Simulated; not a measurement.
# NbF6Li2Ge2PrPt2, r2SCAN: a self-consistent calculation at fixed positions

Program: an electronic-structure code (development build), plane waves with its own PAW datasets. The cell is a stack of two films. It was generated, and needn't be a real material.

## Input

Lengths are in Å, energies in eV and positions fractional. Keys for the starting density, mixing and convergence are left out.

```yaml
crystal:
  lattice:
    - [4.638132, 0.035243, -0.014735]
    - [2.355982, 4.86509, 0.035336]
    - [-0.027527, 0.076158, 8.664984]
  atoms:
    - { symbol: Nb, position: [0.205511, 0.188626, 0.440689] }
    - { symbol: F, position: [0.533829, 0.862709, 0.070321] }
    - { symbol: F, position: [0.198318, 0.521587, 0.065558] }
    - { symbol: F, position: [0.87175, 0.191428, 0.065535] }
    - { symbol: F, position: [0.196562, 0.858301, 0.308917] }
    - { symbol: F, position: [0.87332, 0.52002, 0.305002] }
    - { symbol: F, position: [0.521213, 0.193979, 0.311181] }
    - { symbol: Li, position: [0.530428, 0.523047, 0.188372] }
    - { symbol: Li, position: [0.863894, 0.861084, 0.189935] }
    - { symbol: Ge, position: [0.166675, 0.298911, 0.762708] }
    - { symbol: Ge, position: [0.375573, 0.875379, 0.879291] }
    - { symbol: Pr, position: [0.846682, 0.926038, 0.584639] }
    - { symbol: Pt, position: [0.98038, 0.668587, 0.938409] }
    - { symbol: Pt, position: [0.565058, 0.499797, 0.703038] }
kpoints:
  mp_grid: { grid: [4, 4, 2], shift: [0.0, 0.5, 0.0] }
magnetization:
  spin_polarized: false
scf:
  occupations: { method: fermi_dirac }
  lower_state_search: standard
hamiltonian:
  pseudopotentials: { kind: paw }
  xc: r2scan
basis:
  ecutwfc: 500
```

## Result

- Free energy: -50456.6176 eV per cell, -3604.0441 eV per atom (its zero depends on the PAW datasets)
- Energy extrapolated to zero smearing: -50456.4272 eV per cell
- Valence electrons: 138
- k-points at the start of the run: 16
- Spin: not polarised

Electrons near each atom are the smooth valence density's integral over a sphere (radii in Å: Nb 1.40, F 0.96, Li 1.40, Ge 1.40, Pr 1.40, Pt 1.40). The spheres may overlap, only waves up to 11 Å⁻¹ are summed, and the values aren't ionic charges.

| Atom | Electrons |
|---|---|
| Nb 1 | 11.55 |
| F 2 | 6.84 |
| F 3 | 7.59 |
| F 4 | 6.70 |
| F 5 | 6.75 |
| F 6 | 6.76 |
| F 7 | 6.82 |
| Li 8 | 3.66 |
| Li 9 | 3.98 |
| Ge 10 | 13.37 |
| Ge 11 | 13.68 |
| Pr 12 | 10.50 |
| Pt 13 | 19.25 |
| Pt 14 | 17.09 |

Long-wave Fourier components of the smooth valence density, as its integral over the cell times exp(-iG·r), in electrons:

| h k l | d, Å | Re | Im |
|---|---|---|---|
| 0 0 1 | 8.664 | 13.8 | 13.9 |
| 0 1 0 | 4.846 | -6.01 | 6.05 |
| 0 0 2 | 4.332 | -6.42 | 9.22 |
| 0 1 1 | 4.262 | -8.82 | 10.5 |
| 1 1 0 | 4.209 | -11.2 | -4.38 |
| 0 1 -1 | 4.198 | -3.90 | 31.4 |
| 1 0 0 | 4.159 | 5.39 | -10.9 |
| 1 1 1 | 3.788 | 0.54 | 1.77 |
| 1 1 -1 | 3.783 | -12.0 | 2.13 |
| 1 0 -1 | 3.769 | 0.21 | 1.94 |
| 1 0 1 | 3.730 | 9.28 | -7.61 |
| 0 1 2 | 3.259 | 10.1 | 17.9 |
| 0 1 -2 | 3.202 | 18.9 | 5.08 |
| 1 1 2 | 3.021 | 1.66 | -6.24 |

This state isn't known to be the ground state.
